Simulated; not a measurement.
# Cr4O6, a composed functional: a self-consistent calculation at fixed positions

Program: an electronic-structure code (development build), plane waves with its own PAW datasets. The cell is strained, with displaced atoms. It was generated, and needn't be a real material.

## Input

Lengths are in Å, energies in eV and positions fractional. Keys for the starting density, mixing and convergence are left out.

```yaml
crystal:
  lattice:
    - [5.20906027, -0.04601527, 0.05997509]
    - [2.95009693, 4.1981107, -0.02274195]
    - [3.0197997, 1.46024995, 3.97048208]
  atoms:
    - { symbol: Cr, position: [0.0926172, 0.10479515, 0.10478501] }
    - { symbol: Cr, position: [0.40644368, 0.40313563, 0.39360184] }
    - { symbol: Cr, position: [0.89788123, 0.89792591, 0.89984169] }
    - { symbol: Cr, position: [0.59182818, 0.60206636, 0.60616346] }
    - { symbol: O, position: [0.69350922, 0.81376743, 0.23971724] }
    - { symbol: O, position: [0.24528876, 0.69594493, 0.80751979] }
    - { symbol: O, position: [0.78877515, 0.2561159, 0.70207707] }
    - { symbol: O, position: [0.31199131, 0.20670628, 0.73897163] }
    - { symbol: O, position: [0.76062479, 0.29138151, 0.18982864] }
    - { symbol: O, position: [0.20054625, 0.75957866, 0.28712374] }
kpoints:
  mp_grid: { grid: [3, 3, 3], shift: [0, 0, 0] }
magnetization:
  spin_polarized: false
scf:
  occupations: { method: fermi_dirac }
hamiltonian:
  pseudopotentials: { kind: paw }
  xc: { preset: r2scan0, exx: 0.101 }
total_charge: 2
basis:
  ecutwfc: 500
```

## Result

The hybrid ran on the mesh above. Its free energy and density were then corrected to a 5×5×5 mesh, by adding the change that an r2SCAN run showed between the two meshes.

- Free energy: -16930.9000 eV per cell, -1693.0900 eV per atom (its zero depends on the PAW datasets)
- Valence electrons: 90
- k-points at the start of the run: 14
- Spin: not polarised

Electrons near each atom are the smooth valence density's integral over a sphere (radii in Å: Cr 1.40, O 0.95). The spheres may overlap, only waves up to 11 Å⁻¹ are summed, and the values aren't ionic charges.

| Atom | Electrons |
|---|---|
| Cr 1 | 19.63 |
| Cr 2 | 19.21 |
| Cr 3 | 19.48 |
| Cr 4 | 19.19 |
| O 5 | 6.70 |
| O 6 | 6.87 |
| O 7 | 6.67 |
| O 8 | 6.63 |
| O 9 | 7.02 |
| O 10 | 6.70 |

Long-wave Fourier components of the smooth valence density, as its integral over the cell times exp(-iG·r), in electrons:

| h k l | d, Å | Re | Im |
|---|---|---|---|
| 1 1 1 | 4.377 | -0.78 | -0.11 |
| 0 1 0 | 3.971 | 0.13 | -0.20 |
| 0 0 1 | 3.955 | 1.27 | -0.31 |
| 1 0 0 | 3.941 | -0.81 | 0.57 |
| 1 0 1 | 3.588 | 21.7 | -0.17 |
| 1 1 0 | 3.485 | 22.4 | 0.88 |
| 0 1 1 | 3.452 | 20.1 | -0.79 |
| 2 1 1 | 2.588 | -33.6 | -0.53 |
| 1 1 2 | 2.583 | -34.8 | 0.00 |
| 1 2 1 | 2.552 | -34.2 | 0.17 |
| 0 1 -1 | 2.420 | 23.7 | 1.58 |
| 1 -1 0 | 2.402 | 23.1 | 1.05 |
| 1 0 -1 | 2.364 | 24.1 | 1.54 |
| 2 1 2 | 2.257 | -0.49 | -0.45 |

This state isn't known to be the ground state.
